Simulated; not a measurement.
# ReCaSr2O6, PBE +U: a self-consistent calculation at fixed positions

Program: an electronic-structure code (development build), plane waves with its own PAW datasets. The cell is a known structure type with other elements put in, at an estimated volume. It was generated, and needn't be a real material.

## Input

Lengths are in Å, energies in eV and positions fractional. Keys for the starting density, mixing and convergence are left out.

```yaml
crystal:
  lattice:
    - [0.0, 4.22969178, 4.22969178]
    - [4.22969178, 0.0, 4.22969178]
    - [4.22969178, 4.22969178, 0.0]
  atoms:
    - { symbol: Re, position: [0.0, 0.0, 0.0], spin: 1.0 }
    - { symbol: Ca, position: [0.5, 0.5, 0.5] }
    - { symbol: Sr, position: [0.25, 0.25, 0.25] }
    - { symbol: Sr, position: [0.75, 0.75, 0.75] }
    - { symbol: O, position: [0.769523185, 0.230476815, 0.230476815] }
    - { symbol: O, position: [0.230476815, 0.769523185, 0.769523185] }
    - { symbol: O, position: [0.230476815, 0.769523185, 0.230476815] }
    - { symbol: O, position: [0.769523185, 0.230476815, 0.769523185] }
    - { symbol: O, position: [0.230476815, 0.230476815, 0.769523185] }
    - { symbol: O, position: [0.769523185, 0.769523185, 0.230476815] }
kpoints:
  mp_grid: { grid: [4, 4, 4], shift: [0.0, 0.0, 0.0] }
magnetization:
  spin_polarized: true
scf:
  occupations: { method: gaussian, width: 0.0881 }
hamiltonian:
  pseudopotentials: { kind: paw }
  xc: pbe
  hubbard:
    projectors: all-electron-ortho-atomic
    sites: [{ species: Re, l: d, u_eff: 2.74 }]
basis:
  ecutwfc: 420
```

## Result

- Free energy: -23184.4529 eV per cell, -2318.4453 eV per atom (its zero depends on the PAW datasets)
- Energy extrapolated to zero smearing: -23184.4520 eV per cell
- Valence electrons: 81
- k-points at the start of the run: 36 (the crystal's symmetry wasn't imposed)
- Spin: collinear
- Total spin moment of the cell: about 1.0 μB

Electrons near each atom are the smooth valence density's integral over a sphere (radii in Å: Re 1.40, Ca 1.40, Sr 1.40, O 0.95). The spheres may overlap, only waves up to 11 Å⁻¹ are summed, and the values aren't ionic charges. The spin moments are the program's own, from other spheres that don't overlap.

| Atom | Electrons | Spin moment, μB |
|---|---|---|
| Re 1 | 14.37 | 0.49 |
| Ca 2 | 8.79 | 0.01 |
| Sr 3 | 7.91 | 0.01 |
| Sr 4 | 7.91 | 0.01 |
| O 5 | 5.68 | 0.01 |
| O 6 | 5.68 | 0.01 |
| O 7 | 5.68 | 0.01 |
| O 8 | 5.68 | 0.01 |
| O 9 | 5.68 | 0.01 |
| O 10 | 5.68 | 0.01 |

Eigenvalues of the Hubbard occupation matrices (spin up; spin down):

- Re 1 5d: 0.44 0.44 0.47 0.47 0.92; 0.34 0.38 0.38 0.42 0.42

Long-wave Fourier components of the smooth valence density, as its integral over the cell times exp(-iG·r), in electrons:

| h k l | d, Å | Re | Im |
|---|---|---|---|
| 0 0 1 | 4.884 | 7.69 | 0.00 |
| 0 1 0 | 4.884 | 7.69 | 0.00 |
| 1 0 0 | 4.884 | 7.69 | 0.00 |
| 1 1 1 | 4.884 | 7.68 | 0.00 |
| 0 1 1 | 4.230 | 15.9 | 0.00 |
| 1 0 1 | 4.230 | 15.9 | 0.00 |
| 1 1 0 | 4.230 | 15.9 | 0.00 |
| 0 1 -1 | 2.991 | 14.3 | 0.00 |
| 1 0 -1 | 2.991 | 14.3 | 0.00 |
| 1 1 2 | 2.991 | 14.2 | 0.00 |
| 1 2 1 | 2.991 | 14.2 | 0.00 |
| 1 -1 0 | 2.991 | 14.3 | 0.00 |
| 2 1 1 | 2.991 | 14.2 | 0.00 |
| 1 1 -1 | 2.551 | 0.81 | 0.00 |

This state isn't known to be the ground state.
